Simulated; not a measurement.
# CBi2O4Yb, PBE: a self-consistent calculation at fixed positions

Program: an electronic-structure code (development build), plane waves with its own PAW datasets. The cell is a known structure type with other elements put in, then strained and with its atoms displaced. It was generated, and needn't be a real material.

## Input

Lengths are in Å, energies in eV and positions fractional. Keys for the starting density, mixing and convergence are left out.

```yaml
crystal:
  lattice:
    - [3.706785, -0.007684, -0.009203]
    - [-0.007684, 3.695443, 0.006818]
    - [-0.021297, 0.015776, 8.603253]
  atoms:
    - { symbol: C, position: [0.964443, 0.011492, 0.484711] }
    - { symbol: Bi, position: [0.479518, 0.514404, 0.711828] }
    - { symbol: Bi, position: [0.507704, 0.473771, 0.264943] }
    - { symbol: O, position: [0.561532, 0.049823, 0.820859] }
    - { symbol: O, position: [0.007312, 0.512181, 0.836956] }
    - { symbol: O, position: [0.545146, 0.058073, 0.157417] }
    - { symbol: O, position: [0.029234, 0.446143, 0.14018] }
    - { symbol: Yb, position: [0.971187, 0.029355, 0.006271] }
kpoints:
  mp_grid: { grid: [5, 5, 2], shift: [0.5, 0.0, 0.0] }
magnetization:
  spin_polarized: false
scf:
  occupations: { method: fermi_dirac }
  lower_state_search: "off"
hamiltonian:
  pseudopotentials: { kind: paw }
  xc: pbe
basis:
  ecutwfc: 420
```

## Result

- Free energy: -41101.0133 eV per cell, -5137.6267 eV per atom (its zero depends on the PAW datasets)
- Energy extrapolated to zero smearing: -41100.8400 eV per cell
- Valence electrons: 82
- k-points at the start of the run: 26
- Spin: not polarised

Electrons near each atom are the smooth valence density's integral over a sphere (radii in Å: C 1.06, Bi 1.40, O 0.95, Yb 1.40). The spheres may overlap, only waves up to 11 Å⁻¹ are summed, and the values aren't ionic charges.

| Atom | Electrons |
|---|---|
| C 1 | 3.04 |
| Bi 2 | 13.05 |
| Bi 3 | 13.35 |
| O 4 | 5.80 |
| O 5 | 5.76 |
| O 6 | 5.98 |
| O 7 | 5.88 |
| Yb 8 | 22.60 |

Long-wave Fourier components of the smooth valence density, as its integral over the cell times exp(-iG·r), in electrons:

| h k l | d, Å | Re | Im |
|---|---|---|---|
| 0 0 1 | 8.603 | 26.7 | -0.67 |
| 0 0 2 | 4.302 | -6.10 | -5.02 |
| 1 0 0 | 3.707 | 2.40 | 5.31 |
| 0 1 0 | 3.695 | 1.75 | -8.80 |
| 1 0 -1 | 3.410 | 18.3 | 3.97 |
| 0 1 1 | 3.400 | 12.9 | -6.57 |
| 1 0 1 | 3.398 | 19.7 | 3.34 |
| 0 1 -1 | 3.391 | 20.8 | -4.60 |
| 0 0 3 | 2.868 | 4.12 | -4.47 |
| 1 0 -2 | 2.815 | 33.5 | 0.93 |
| 0 1 2 | 2.808 | 27.7 | -0.09 |
| 1 0 2 | 2.801 | 31.1 | 3.94 |
| 0 1 -2 | 2.798 | 31.1 | -1.75 |
| 1 -1 0 | 2.623 | 13.0 | 7.93 |

This state isn't known to be the ground state.
